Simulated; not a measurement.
# Ni2Mg2Tl, r2SCAN: a self-consistent calculation at fixed positions

Program: an electronic-structure code (development build), plane waves with its own PAW datasets. The cell is a known structure type with other elements put in, then strained and with its atoms displaced. It was generated, and needn't be a real material.

## Input

Lengths are in Å, energies in eV and positions fractional. Keys for the starting density, mixing and convergence are left out.

```yaml
crystal:
  lattice:
    - [-0.138842, 3.485538, 0.049963]
    - [3.634816, -0.138842, -0.008065]
    - [1.761566, 1.589219, -6.173953]
  atoms:
    - { symbol: Ni, position: [0.847442, 0.304767, 0.493902] }
    - { symbol: Ni, position: [0.263516, 0.73437, 0.516765] }
    - { symbol: Mg, position: [0.320717, 0.424376, 0.243038] }
    - { symbol: Mg, position: [0.604661, 0.693946, 0.741871] }
    - { symbol: Tl, position: [0.992594, 0.973784, 0.990702] }
kpoints:
  mp_grid: { grid: [5, 5, 3], shift: [0.0, 0.0, 0.5] }
magnetization:
  spin_polarized: false
scf:
  occupations: { method: fermi_dirac, width: 0.0312 }
  lower_state_search: "off"
hamiltonian:
  pseudopotentials: { kind: paw }
  xc: r2scan
basis:
  ecutwfc: 500
```

## Result

- Free energy: -26998.4527 eV per cell, -5399.6905 eV per atom (its zero depends on the PAW datasets)
- Energy extrapolated to zero smearing: -26998.4471 eV per cell
- Valence electrons: 69
- k-points at the start of the run: 38
- Spin: not polarised

Electrons near each atom are the smooth valence density's integral over a sphere (radii in Å: Ni 1.38, Mg 1.40, Tl 1.40). The spheres may overlap, only waves up to 11 Å⁻¹ are summed, and the values aren't ionic charges.

| Atom | Electrons |
|---|---|
| Ni 1 | 18.06 |
| Ni 2 | 18.04 |
| Mg 3 | 9.66 |
| Mg 4 | 9.63 |
| Tl 5 | 11.45 |

Long-wave Fourier components of the smooth valence density, as its integral over the cell times exp(-iG·r), in electrons:

| h k l | d, Å | Re | Im |
|---|---|---|---|
| 0 0 1 | 6.193 | -22.6 | 1.76 |
| 0 1 1 | 3.483 | 1.38 | 4.70 |
| 0 1 0 | 3.478 | -7.81 | 5.76 |
| 1 0 0 | 3.372 | 5.78 | -4.39 |
| 1 0 1 | 3.324 | -8.47 | -0.38 |
| 0 0 2 | 3.096 | 20.2 | -2.37 |
| 0 1 2 | 2.728 | 12.7 | -0.40 |
| 0 1 -1 | 2.721 | 23.0 | -4.16 |
| 1 0 -1 | 2.696 | 8.34 | 4.57 |
| 1 0 2 | 2.624 | 16.6 | 2.48 |
| 1 -1 0 | 2.613 | -7.95 | 12.6 |
| 1 -1 -1 | 2.428 | 28.2 | -5.90 |
| 1 1 1 | 2.417 | -1.81 | 11.0 |
| 1 -1 1 | 2.388 | 28.7 | -6.17 |

This state isn't known to be the ground state.
